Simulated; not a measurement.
# Cl6Na2Y2, PBE0: a self-consistent calculation at fixed positions

Program: an electronic-structure code (development build), plane waves with its own PAW datasets. The cell is a known structure type with other elements put in, at an estimated volume. It was generated, and needn't be a real material.

## Input

Lengths are in Å, energies in eV and positions fractional. Keys for the starting density, mixing and convergence are left out.

```yaml
crystal:
  lattice:
    - [3.829511, 0.0, 0.0]
    - [1.914756, -6.364232, 0.0]
    - [0.0, 0.0, -9.366587]
  atoms:
    - { symbol: Cl, position: [0.9251, 0.1498, 0.75] }
    - { symbol: Cl, position: [0.0749, 0.8502, 0.25] }
    - { symbol: Cl, position: [0.6245, 0.751, 0.9431] }
    - { symbol: Cl, position: [0.3755, 0.249, 0.4431] }
    - { symbol: Cl, position: [0.3755, 0.249, 0.0569] }
    - { symbol: Cl, position: [0.6245, 0.751, 0.5569] }
    - { symbol: Na, position: [0.2558, 0.4884, 0.75] }
    - { symbol: Na, position: [0.7442, 0.5116, 0.25] }
    - { symbol: "Y", position: [0.0, 0.0, 0.0] }
    - { symbol: "Y", position: [0.0, 0.0, 0.5] }
kpoints:
  mp_grid: { grid: [4, 2, 1], shift: [0, 0, 0] }
magnetization:
  spin_polarized: false
scf:
  occupations: { method: cold, width: 0.1671 }
hamiltonian:
  pseudopotentials: { kind: paw }
  xc: pbe0
basis:
  ecutwfc: 420
```

## Result

The hybrid ran on the mesh above. Its free energy and density were then corrected to a 5×3×2 mesh, by adding the change that a PBE run showed between the two meshes.

- Free energy: -17174.2019 eV per cell, -1717.4202 eV per atom (its zero depends on the PAW datasets)
- Valence electrons: 82
- k-points at the start of the run: 6
- Spin: not polarised

Electrons near each atom are the smooth valence density's integral over a sphere (radii in Å: Cl 1.28, Na 1.40, Y 1.40). The spheres may overlap, only waves up to 11 Å⁻¹ are summed, and the values aren't ionic charges.

| Atom | Electrons |
|---|---|
| Cl 1 | 6.38 |
| Cl 2 | 6.38 |
| Cl 3 | 6.36 |
| Cl 4 | 6.36 |
| Cl 5 | 6.36 |
| Cl 6 | 6.36 |
| Na 7 | 8.15 |
| Na 8 | 8.15 |
| Y 9 | 9.17 |
| Y 10 | 9.17 |

Long-wave Fourier components of the smooth valence density, as its integral over the cell times exp(-iG·r), in electrons:

| h k l | d, Å | Re | Im |
|---|---|---|---|
| 0 1 0 | 6.364 | 9.02 | 0.00 |
| 0 1 1 | 5.264 | 2.31 | 0.00 |
| 0 1 -1 | 5.264 | -2.31 | 0.00 |
| 0 0 2 | 4.683 | 5.68 | 0.00 |
| 0 1 2 | 3.772 | 22.2 | 0.00 |
| 0 1 -2 | 3.772 | 22.2 | 0.00 |
| 1 1 0 | 3.667 | 7.72 | 0.00 |
| 1 0 0 | 3.667 | 7.72 | 0.00 |
| 1 0 1 | 3.415 | 6.05 | 0.00 |
| 1 0 -1 | 3.415 | -6.05 | 0.00 |
| 1 1 1 | 3.415 | -6.04 | 0.00 |
| 1 1 -1 | 3.415 | 6.04 | 0.00 |
| 0 2 0 | 3.182 | 6.80 | 0.00 |
| 0 2 1 | 3.013 | 4.65 | 0.00 |

This state isn't known to be the ground state.
